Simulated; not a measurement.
# PdCl3Rb, PBE +U: a self-consistent calculation at fixed positions

Program: an electronic-structure code (development build), plane waves with its own PAW datasets. The cell is a known structure type with other elements put in, at an estimated volume. It was generated, and needn't be a real material.

## Input

Lengths are in Å, energies in eV and positions fractional. Keys for the starting density, mixing and convergence are left out.

```yaml
crystal:
  lattice:
    - [5.1226125, 0.0, 0.0]
    - [0.0, 5.1226125, 0.0]
    - [0.0, 0.0, 5.1226125]
  atoms:
    - { symbol: Pd, position: [0.0, 0.0, 0.0], spin: 2.0 }
    - { symbol: Cl, position: [0.5, 0.0, 0.0] }
    - { symbol: Cl, position: [0.0, 0.5, 0.0] }
    - { symbol: Cl, position: [0.0, 0.0, 0.5] }
    - { symbol: Rb, position: [0.5, 0.5, 0.5] }
kpoints:
  mp_grid: { grid: [4, 4, 4], shift: [0.5, 0.5, 0.5] }
magnetization:
  spin_polarized: true
scf:
  occupations: { method: fermi_dirac }
hamiltonian:
  pseudopotentials: { kind: paw }
  xc: pbe
  hubbard:
    projectors: all-electron-ortho-atomic
    sites: [{ species: Pd, l: d, u_eff: 3.34 }]
basis:
  ecutwfc: 420
```

## Result

- Free energy: -13482.8027 eV per cell, -2696.5605 eV per atom (its zero depends on the PAW datasets)
- Energy extrapolated to zero smearing: -13482.7912 eV per cell
- Valence electrons: 48
- k-points at the start of the run: 4
- Spin: collinear, with every site's spin moment under 0.01 μB

Electrons near each atom are the smooth valence density's integral over a sphere (radii in Å: Pd 1.40, Cl 1.28, Rb 1.40). The spheres may overlap, only waves up to 11 Å⁻¹ are summed, and the values aren't ionic charges.

| Atom | Electrons |
|---|---|
| Pd 1 | 17.04 |
| Cl 2 | 6.16 |
| Cl 3 | 6.16 |
| Cl 4 | 6.16 |
| Rb 5 | 7.43 |

Eigenvalues of the Hubbard occupation matrices (spin up; spin down):

- Pd 1 4d: 0.76 0.76 1.00 1.00 1.00; 0.76 0.76 1.00 1.00 1.00

Long-wave Fourier components of the smooth valence density, as its integral over the cell times exp(-iG·r), in electrons:

| h k l | d, Å | Re | Im |
|---|---|---|---|
| 0 0 1 | 5.123 | 14.2 | 0.00 |
| 0 1 0 | 5.123 | 14.2 | 0.00 |
| 1 0 0 | 5.123 | 14.2 | 0.00 |
| 0 1 1 | 3.622 | 13.8 | 0.00 |
| 0 1 -1 | 3.622 | 13.8 | 0.00 |
| 1 0 1 | 3.622 | 13.8 | 0.00 |
| 1 0 -1 | 3.622 | 13.8 | 0.00 |
| 1 1 0 | 3.622 | 13.8 | 0.00 |
| 1 -1 0 | 3.622 | 13.8 | 0.00 |
| 1 1 1 | 2.958 | -2.87 | 0.00 |
| 1 1 -1 | 2.958 | -2.87 | 0.00 |
| 1 -1 1 | 2.958 | -2.87 | 0.00 |
| 1 -1 -1 | 2.958 | -2.87 | 0.00 |
| 0 0 2 | 2.561 | 21.4 | 0.00 |

This state isn't known to be the ground state.
